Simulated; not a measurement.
# RhMg11S12, PBE +U: a self-consistent calculation at fixed positions

Program: an electronic-structure code (development build), plane waves with its own PAW datasets. The cell is a crystal's, with a point defect. It was generated, and needn't be a real material.

## Input

Lengths are in Å, energies in eV and positions fractional. Keys for the starting density, mixing and convergence are left out.

```yaml
crystal:
  lattice:
    - [0.0, 5.23778128, 5.23778128]
    - [5.23778128, 0.0, 5.23778128]
    - [7.85667191, 7.85667191, 0.0]
  atoms:
    - { symbol: Rh, position: [0.0, 0.0, 0.0], spin: 4.0 }
    - { symbol: Mg, position: [0.0, 0.0, 0.333333333] }
    - { symbol: Mg, position: [0.0, 0.0, 0.666666667] }
    - { symbol: Mg, position: [0.0, 0.5, 0.0] }
    - { symbol: Mg, position: [0.0, 0.5, 0.333333333] }
    - { symbol: Mg, position: [0.0, 0.5, 0.666666667] }
    - { symbol: Mg, position: [0.5, 0.0, 0.0] }
    - { symbol: Mg, position: [0.5, 0.0, 0.333333333] }
    - { symbol: Mg, position: [0.5, 0.0, 0.666666667] }
    - { symbol: Mg, position: [0.5, 0.5, 0.0] }
    - { symbol: Mg, position: [0.5, 0.5, 0.333333333] }
    - { symbol: Mg, position: [0.5, 0.5, 0.666666667] }
    - { symbol: S, position: [0.25, 0.25, 0.166666667] }
    - { symbol: S, position: [0.25, 0.25, 0.5] }
    - { symbol: S, position: [0.25, 0.25, 0.833333333] }
    - { symbol: S, position: [0.25, 0.75, 0.166666667] }
    - { symbol: S, position: [0.25, 0.75, 0.5] }
    - { symbol: S, position: [0.25, 0.75, 0.833333333] }
    - { symbol: S, position: [0.75, 0.25, 0.166666667] }
    - { symbol: S, position: [0.75, 0.25, 0.5] }
    - { symbol: S, position: [0.75, 0.25, 0.833333333] }
    - { symbol: S, position: [0.75, 0.75, 0.166666667] }
    - { symbol: S, position: [0.75, 0.75, 0.5] }
    - { symbol: S, position: [0.75, 0.75, 0.833333333] }
kpoints:
  mp_grid: { grid: [3, 3, 2], shift: [0.5, 0.5, 0.5] }
magnetization:
  spin_polarized: true
scf:
  occupations: { method: fermi_dirac, width: 0.0117 }
hamiltonian:
  pseudopotentials: { kind: paw }
  xc: pbe
  hubbard:
    projectors: all-electron-ortho-atomic
    sites: [{ species: Rh, l: d, u_eff: 3.32 }]
basis:
  ecutwfc: 420
total_charge: 1
```

## Result

- Free energy: -38426.3570 eV per cell, -1601.0982 eV per atom (its zero depends on the PAW datasets)
- Energy extrapolated to zero smearing: -38426.3570 eV per cell
- Valence electrons: 198
- k-points at the start of the run: 9 (the crystal's symmetry wasn't imposed)
- Spin: collinear, with every site's spin moment under 0.01 μB

Electrons near each atom are the smooth valence density's integral over a sphere (radii in Å: Rh 1.40, Mg 1.40, S 1.32). The spheres may overlap, only waves up to 11 Å⁻¹ are summed, and the values aren't ionic charges.

| Atom | Electrons |
|---|---|
| Rh 1 | 15.89 |
| Mg 2 | 8.95 |
| Mg 3 | 8.95 |
| Mg 4 | 8.95 |
| Mg 5 | 8.95 |
| Mg 6 | 8.95 |
| Mg 7 | 8.95 |
| Mg 8 | 8.95 |
| Mg 9 | 8.95 |
| Mg 10 | 8.95 |
| Mg 11 | 8.94 |
| Mg 12 | 8.94 |
| S 13 | 5.44 |
| S 14 | 5.43 |
| S 15 | 5.38 |
| S 16 | 5.38 |
| S 17 | 5.43 |
| S 18 | 5.38 |
| S 19 | 5.38 |
| S 20 | 5.43 |
| S 21 | 5.38 |
| S 22 | 5.38 |
| S 23 | 5.43 |
| S 24 | 5.44 |

Eigenvalues of the Hubbard occupation matrices (spin up; spin down):

- Rh 1 4d: 0.52 0.52 0.99 0.99 0.99; 0.52 0.52 0.99 0.99 0.99

Long-wave Fourier components of the smooth valence density, as its integral over the cell times exp(-iG·r), in electrons:

| h k l | d, Å | Re | Im |
|---|---|---|---|
| 0 0 1 | 9.072 | 6.52 | 0.00 |
| 1 1 1 | 6.415 | 6.18 | 0.00 |
| 0 1 0 | 6.048 | 6.13 | 0.00 |
| 1 0 0 | 6.048 | 6.13 | 0.00 |
| 0 1 1 | 6.048 | 5.98 | 0.00 |
| 1 0 1 | 6.048 | 5.98 | 0.00 |
| 1 1 0 | 5.238 | 5.58 | 0.00 |
| 1 1 2 | 5.238 | 5.87 | 0.00 |
| 0 0 2 | 4.536 | 5.62 | 0.00 |
| 0 1 -1 | 4.401 | 5.38 | 0.00 |
| 1 0 -1 | 4.401 | 5.38 | 0.00 |
| 1 0 2 | 4.401 | 5.11 | 0.00 |
| 0 1 2 | 4.401 | 5.11 | 0.00 |
| 1 -1 0 | 3.704 | 4.66 | 0.00 |

This state isn't known to be the ground state.
